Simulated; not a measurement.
# Mo4I8, PBE: a self-consistent calculation at fixed positions

Program: an electronic-structure code (development build), plane waves with its own PAW datasets. The cell is a known structure type with other elements put in, at an estimated volume. It was generated, and needn't be a real material.

## Input

Lengths are in Å, energies in eV and positions fractional. Keys for the starting density, mixing and convergence are left out.

```yaml
crystal:
  lattice:
    - [5.3608, 0.0, 0.0]
    - [0.0, 9.473892, 0.0]
    - [-2.679128, 0.0, 6.808338]
  atoms:
    - { symbol: Mo, position: [0.3549, 0.34041, 0.19965] }
    - { symbol: Mo, position: [0.6451, 0.84041, 0.30035] }
    - { symbol: Mo, position: [0.6451, 0.65959, 0.80035] }
    - { symbol: Mo, position: [0.3549, 0.15959, 0.69965] }
    - { symbol: I, position: [0.194, 0.038, 0.0311] }
    - { symbol: I, position: [0.806, 0.538, 0.4689] }
    - { symbol: I, position: [0.806, 0.962, 0.9689] }
    - { symbol: I, position: [0.194, 0.462, 0.5311] }
    - { symbol: I, position: [0.259, 0.6381, 0.024] }
    - { symbol: I, position: [0.741, 0.1381, 0.476] }
    - { symbol: I, position: [0.741, 0.3619, 0.976] }
    - { symbol: I, position: [0.259, 0.8619, 0.524] }
kpoints:
  mp_grid: { grid: [4, 2, 3], shift: [0.5, 0.0, 0.5] }
magnetization:
  spin_polarized: false
scf:
  occupations: { method: methfessel_paxton, width: 0.0184 }
  lower_state_search: "off"
hamiltonian:
  pseudopotentials: { kind: paw }
  xc: pbe
basis:
  ecutwfc: 420
```

## Result

- Free energy: -79901.4787 eV per cell, -6658.4566 eV per atom (its zero depends on the PAW datasets)
- Energy extrapolated to zero smearing: -79901.4787 eV per cell
- Valence electrons: 192
- k-points at the start of the run: 12
- Spin: not polarised

Electrons near each atom are the smooth valence density's integral over a sphere (radii in Å: Mo 1.40, I 1.40). The spheres may overlap, only waves up to 11 Å⁻¹ are summed, and the values aren't ionic charges.

| Atom | Electrons |
|---|---|
| Mo 1 | 12.29 |
| Mo 2 | 12.29 |
| Mo 3 | 12.29 |
| Mo 4 | 12.29 |
| I 5 | 15.65 |
| I 6 | 15.65 |
| I 7 | 15.65 |
| I 8 | 15.65 |
| I 9 | 15.04 |
| I 10 | 15.04 |
| I 11 | 15.04 |
| I 12 | 15.04 |

Long-wave Fourier components of the smooth valence density, as its integral over the cell times exp(-iG·r), in electrons:

| h k l | d, Å | Re | Im |
|---|---|---|---|
| 0 1 1 | 5.529 | 9.83 | 0.00 |
| 0 1 -1 | 5.529 | 9.83 | 0.00 |
| 1 0 0 | 4.989 | -11.5 | 0.00 |
| 0 2 0 | 4.737 | 20.4 | 0.00 |
| 1 1 0 | 4.414 | 0.35 | 0.00 |
| 1 -1 0 | 4.414 | -0.35 | 0.00 |
| 1 1 -1 | 4.413 | 10.4 | 0.00 |
| 1 -1 -1 | 4.413 | 10.4 | 0.00 |
| 0 2 1 | 3.888 | 21.6 | 0.00 |
| 0 2 -1 | 3.888 | -21.6 | 0.00 |
| 1 0 -2 | 3.464 | 75.1 | 0.00 |
| 1 2 0 | 3.435 | 23.0 | 0.00 |
| 1 -2 0 | 3.435 | 23.0 | 0.00 |
| 1 2 -1 | 3.435 | -35.2 | 0.00 |

This state isn't known to be the ground state.
